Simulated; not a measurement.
# Ga3Tb, PBE: a self-consistent calculation at fixed positions

Program: an electronic-structure code (development build), plane waves with its own PAW datasets. The cell is disordered. It was generated, and needn't be a real material.

## Input

Lengths are in Å, energies in eV and positions fractional. Keys for the starting density, mixing and convergence are left out.

```yaml
crystal:
  lattice:
    - [4.747238, 0.042384, -0.604092]
    - [0.655713, 4.328666, -0.400108]
    - [0.91108, 0.389676, 3.888035]
  atoms:
    - { symbol: Ga, position: [0.170609, 0.867716, 0.65306] }
    - { symbol: Ga, position: [0.652335, 0.078071, 0.674017] }
    - { symbol: Ga, position: [0.466243, 0.736679, 0.123581] }
    - { symbol: Tb, position: [0.019365, 0.352871, 0.14912] }
kpoints:
  mp_grid: { grid: [4, 4, 5], shift: [0.0, 0.5, 0.0] }
magnetization:
  spin_polarized: false
scf:
  occupations: { method: fermi_dirac }
  lower_state_search: "off"
hamiltonian:
  pseudopotentials: { kind: paw }
  xc: pbe
basis:
  ecutwfc: 420
```

## Result

- Free energy: -21288.6950 eV per cell, -5322.1737 eV per atom (its zero depends on the PAW datasets)
- Energy extrapolated to zero smearing: -21288.2819 eV per cell
- Valence electrons: 58
- k-points at the start of the run: 40
- Spin: not polarised

Electrons near each atom are the smooth valence density's integral over a sphere (radii in Å: Ga 1.40, Tb 1.40). The spheres may overlap, only waves up to 11 Å⁻¹ are summed, and the values aren't ionic charges.

| Atom | Electrons |
|---|---|
| Ga 1 | 12.33 |
| Ga 2 | 12.07 |
| Ga 3 | 12.25 |
| Tb 4 | 16.91 |

Long-wave Fourier components of the smooth valence density, as its integral over the cell times exp(-iG·r), in electrons:

| h k l | d, Å | Re | Im |
|---|---|---|---|
| 1 0 0 | 4.695 | 3.16 | -4.82 |
| 0 1 0 | 4.332 | 6.96 | 1.93 |
| 0 0 1 | 3.990 | 4.98 | -0.80 |
| 1 1 0 | 3.483 | 2.31 | -11.3 |
| 1 0 1 | 3.199 | -2.12 | -5.47 |
| 0 1 1 | 2.971 | -14.6 | 17.3 |
| 1 -1 0 | 2.951 | -17.8 | 14.4 |
| 1 0 -1 | 2.902 | 2.81 | 2.98 |
| 0 1 -1 | 2.900 | -8.91 | -18.7 |
| 1 1 1 | 2.753 | -25.0 | -3.02 |
| 1 1 -1 | 2.511 | 10.3 | -21.9 |
| 1 -1 1 | 2.425 | 16.4 | 9.37 |
| 2 0 0 | 2.347 | 9.31 | -12.9 |
| 1 -1 -1 | 2.323 | -13.5 | 16.5 |

This state isn't known to be the ground state.
